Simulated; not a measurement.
# Cs4Cr2O8, a composed functional: a self-consistent calculation at fixed positions

Program: an electronic-structure code (development build), plane waves with its own PAW datasets. The cell is a known structure type with other elements put in, then strained and with its atoms displaced. It was generated, and needn't be a real material.

## Input

Lengths are in Å, energies in eV and positions fractional. Keys for the starting density, mixing and convergence are left out.

```yaml
crystal:
  lattice:
    - [7.11524, -0.056217, 0.018358]
    - [-3.606305, 6.012462, 0.02904]
    - [0.02374, 0.057069, 9.003359]
  atoms:
    - { symbol: Cs, position: [0.990186, 0.010583, 0.996856] }
    - { symbol: Cs, position: [0.991409, 0.980643, 0.492693] }
    - { symbol: Cs, position: [0.679164, 0.335174, 0.167298] }
    - { symbol: Cs, position: [0.347166, 0.659016, 0.82021] }
    - { symbol: Cr, position: [0.677311, 0.322107, 0.709272] }
    - { symbol: Cr, position: [0.329791, 0.673698, 0.319693] }
    - { symbol: O, position: [0.697295, 0.340299, 0.476083] }
    - { symbol: O, position: [0.344922, 0.693298, 0.515234] }
    - { symbol: O, position: [0.168691, 0.800768, 0.239604] }
    - { symbol: O, position: [0.186925, 0.338044, 0.2496] }
    - { symbol: O, position: [0.626332, 0.816074, 0.230523] }
    - { symbol: O, position: [0.828159, 0.199242, 0.77348] }
    - { symbol: O, position: [0.342919, 0.160194, 0.755822] }
    - { symbol: O, position: [0.826181, 0.641106, 0.7558] }
kpoints:
  mp_grid: { grid: [3, 3, 2], shift: [0.0, 0.0, 0.0] }
magnetization:
  spin_polarized: false
scf:
  occupations: { method: fermi_dirac }
  lower_state_search: "off"
hamiltonian:
  pseudopotentials: { kind: paw }
  xc: { exchange: r2scan, correlation: pbesol }
basis:
  ecutwfc: 500
```

## Result

- Free energy: -34112.7919 eV per cell, -2436.6280 eV per atom (its zero depends on the PAW datasets)
- Energy extrapolated to zero smearing: -34112.7873 eV per cell
- Valence electrons: 112
- k-points at the start of the run: 10
- Spin: not polarised

Electrons near each atom are the smooth valence density's integral over a sphere (radii in Å: Cs 1.40, Cr 1.40, O 0.95). The spheres may overlap, only waves up to 11 Å⁻¹ are summed, and the values aren't ionic charges.

| Atom | Electrons |
|---|---|
| Cs 1 | 6.69 |
| Cs 2 | 6.68 |
| Cs 3 | 6.68 |
| Cs 4 | 6.68 |
| Cr 5 | 13.54 |
| Cr 6 | 13.75 |
| O 7 | 5.39 |
| O 8 | 5.55 |
| O 9 | 5.48 |
| O 10 | 5.42 |
| O 11 | 5.47 |
| O 12 | 5.56 |
| O 13 | 5.43 |
| O 14 | 5.46 |

Long-wave Fourier components of the smooth valence density, as its integral over the cell times exp(-iG·r), in electrons:

| h k l | d, Å | Re | Im |
|---|---|---|---|
| 0 0 1 | 9.003 | -11.2 | 0.47 |
| 1 -1 0 | 6.159 | -11.8 | 1.08 |
| 1 0 0 | 6.073 | -6.50 | 1.35 |
| 0 1 0 | 5.983 | -7.44 | 0.54 |
| 1 -1 -1 | 5.088 | -11.1 | 0.72 |
| 1 -1 1 | 5.079 | 27.4 | -1.27 |
| 1 0 1 | 5.060 | -14.4 | 2.66 |
| 0 1 1 | 5.013 | 26.8 | -3.60 |
| 1 0 -1 | 5.009 | 26.2 | 2.32 |
| 0 1 -1 | 4.954 | -14.3 | -3.43 |
| 0 0 2 | 4.501 | -33.8 | 4.20 |
| 1 -1 -2 | 3.638 | 25.5 | 3.16 |
| 1 0 2 | 3.635 | 24.5 | -0.04 |
| 1 -1 2 | 3.631 | -2.55 | 1.10 |

This state isn't known to be the ground state.
